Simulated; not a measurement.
# Ba3CdTa2O9, PBE: a self-consistent calculation at fixed positions

Program: an electronic-structure code (development build), plane waves with its own PAW datasets. The cell is a known structure type with other elements put in, then strained and with its atoms displaced. It was generated, and needn't be a real material.

## Input

Lengths are in Å, energies in eV and positions fractional. Keys for the starting density, mixing and convergence are left out.

```yaml
crystal:
  lattice:
    - [5.723032, -0.012864, -0.055999]
    - [-2.872651, 5.110733, 0.065344]
    - [-0.068801, 0.052979, 7.172653]
  atoms:
    - { symbol: Ba, position: [0.311063, 0.636673, 0.667034] }
    - { symbol: Ba, position: [0.675306, 0.348147, 0.339078] }
    - { symbol: Ba, position: [0.037062, 0.035809, 0.994371] }
    - { symbol: Cd, position: [0.991378, 0.995884, 0.503115] }
    - { symbol: Ta, position: [0.343276, 0.666781, 0.167491] }
    - { symbol: Ta, position: [0.67911, 0.325102, 0.836502] }
    - { symbol: O, position: [0.503253, 0.011678, 0.980964] }
    - { symbol: O, position: [0.002317, 0.511189, 0.992388] }
    - { symbol: O, position: [0.509052, 0.51601, 0.018063] }
    - { symbol: O, position: [0.183021, 0.326877, 0.322005] }
    - { symbol: O, position: [0.654172, 0.825873, 0.31067] }
    - { symbol: O, position: [0.171281, 0.829562, 0.301347] }
    - { symbol: O, position: [0.329243, 0.158364, 0.670407] }
    - { symbol: O, position: [0.845739, 0.678834, 0.685571] }
    - { symbol: O, position: [0.841074, 0.172203, 0.690015] }
kpoints:
  mp_grid: { grid: [4, 4, 3], shift: [0.5, 0.5, 0.5] }
magnetization:
  spin_polarized: false
scf:
  occupations: { method: fermi_dirac }
  lower_state_search: "off"
hamiltonian:
  pseudopotentials: { kind: paw }
  xc: pbe
basis:
  ecutwfc: 420
```

## Result

- Free energy: -51091.4817 eV per cell, -3406.0988 eV per atom (its zero depends on the PAW datasets)
- Energy extrapolated to zero smearing: -51091.4817 eV per cell
- Valence electrons: 130
- k-points at the start of the run: 24
- Spin: not polarised

Electrons near each atom are the smooth valence density's integral over a sphere (radii in Å: Ba 1.40, Cd 1.40, Ta 1.40, O 0.95). The spheres may overlap, only waves up to 11 Å⁻¹ are summed, and the values aren't ionic charges.

| Atom | Electrons |
|---|---|
| Ba 1 | 7.40 |
| Ba 2 | 7.39 |
| Ba 3 | 7.44 |
| Cd 4 | 19.24 |
| Ta 5 | 12.01 |
| Ta 6 | 11.86 |
| O 7 | 5.79 |
| O 8 | 5.78 |
| O 9 | 5.77 |
| O 10 | 5.71 |
| O 11 | 5.78 |
| O 12 | 5.72 |
| O 13 | 5.70 |
| O 14 | 5.70 |
| O 15 | 5.77 |

Long-wave Fourier components of the smooth valence density, as its integral over the cell times exp(-iG·r), in electrons:

| h k l | d, Å | Re | Im |
|---|---|---|---|
| 0 0 1 | 7.171 | -3.84 | 0.70 |
| 0 1 0 | 5.104 | 6.46 | -0.77 |
| 1 -1 0 | 5.000 | 7.65 | 0.76 |
| 1 0 0 | 4.982 | 8.22 | -0.87 |
| 0 1 1 | 4.187 | -4.30 | 1.43 |
| 1 -1 -1 | 4.149 | -32.6 | 2.22 |
| 0 1 -1 | 4.130 | -32.7 | -2.02 |
| 1 0 -1 | 4.111 | -6.19 | -4.14 |
| 1 0 1 | 4.073 | -32.3 | 3.08 |
| 1 -1 1 | 4.056 | -8.17 | -2.56 |
| 0 0 2 | 3.586 | 1.71 | -0.26 |
| 0 1 2 | 2.954 | 23.2 | -1.01 |
| 1 -1 -2 | 2.948 | 6.65 | 2.90 |
| 1 -2 0 | 2.930 | 22.0 | -1.50 |

This state isn't known to be the ground state.
